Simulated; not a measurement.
# Si2Co2PrC, r2SCAN: a self-consistent calculation at fixed positions

Program: an electronic-structure code (development build), plane waves with its own PAW datasets. The cell is a known structure type with other elements put in, then strained and with its atoms displaced. It was generated, and needn't be a real material.

## Input

Lengths are in Å, energies in eV and positions fractional. Keys for the starting density, mixing and convergence are left out.

```yaml
crystal:
  lattice:
    - [4.215559, 4.2e-05, 0.02094]
    - [4.2e-05, 4.190669, -0.004581]
    - [0.02688, -0.00588, 5.376862]
  atoms:
    - { symbol: Si, position: [0.54921, 0.502419, 0.294916] }
    - { symbol: Si, position: [0.502172, 0.518553, 0.763123] }
    - { symbol: Co, position: [0.948325, 0.506025, 0.09516] }
    - { symbol: Co, position: [0.462626, 0.964006, 0.011093] }
    - { symbol: Pr, position: [0.024568, 0.981998, 0.491378] }
    - { symbol: C, position: [0.983453, 0.074477, 0.936805] }
kpoints:
  mp_grid: { grid: [4, 4, 4], shift: [0.0, 0.5, 0.0] }
magnetization:
  spin_polarized: false
scf:
  occupations: { method: fermi_dirac }
  lower_state_search: standard
hamiltonian:
  pseudopotentials: { kind: paw }
  xc: r2scan
basis:
  ecutwfc: 500
```

## Result

- Free energy: -18739.4127 eV per cell, -3123.2354 eV per atom (its zero depends on the PAW datasets)
- Energy extrapolated to zero smearing: -18739.2319 eV per cell
- Valence electrons: 59
- k-points at the start of the run: 32
- Spin: not polarised

Electrons near each atom are the smooth valence density's integral over a sphere (radii in Å: Si 1.40, Co 1.39, Pr 1.40, C 1.06). The spheres may overlap, only waves up to 11 Å⁻¹ are summed, and the values aren't ionic charges.

| Atom | Electrons |
|---|---|
| Si 1 | 3.82 |
| Si 2 | 3.26 |
| Co 3 | 17.04 |
| Co 4 | 16.75 |
| Pr 5 | 10.45 |
| C 6 | 3.51 |

Long-wave Fourier components of the smooth valence density, as its integral over the cell times exp(-iG·r), in electrons:

| h k l | d, Å | Re | Im |
|---|---|---|---|
| 0 0 1 | 5.377 | 20.9 | -8.86 |
| 1 0 0 | 4.215 | 6.65 | 1.02 |
| 0 1 0 | 4.191 | 6.26 | 3.64 |
| 1 0 1 | 3.333 | -3.70 | -4.09 |
| 0 1 -1 | 3.309 | -2.76 | -5.58 |
| 0 1 1 | 3.302 | -1.10 | 8.84 |
| 1 0 -1 | 3.301 | -8.56 | 7.15 |
| 1 1 0 | 2.972 | -13.7 | -10.9 |
| 1 -1 0 | 2.972 | -15.2 | -4.95 |
| 0 0 2 | 2.688 | 20.5 | -10.2 |
| 1 -1 1 | 2.611 | -26.6 | 6.12 |
| 1 1 1 | 2.607 | -24.6 | -0.83 |
| 1 1 -1 | 2.595 | -20.2 | -16.0 |
| 1 -1 -1 | 2.592 | -20.3 | -8.76 |

This state isn't known to be the ground state.
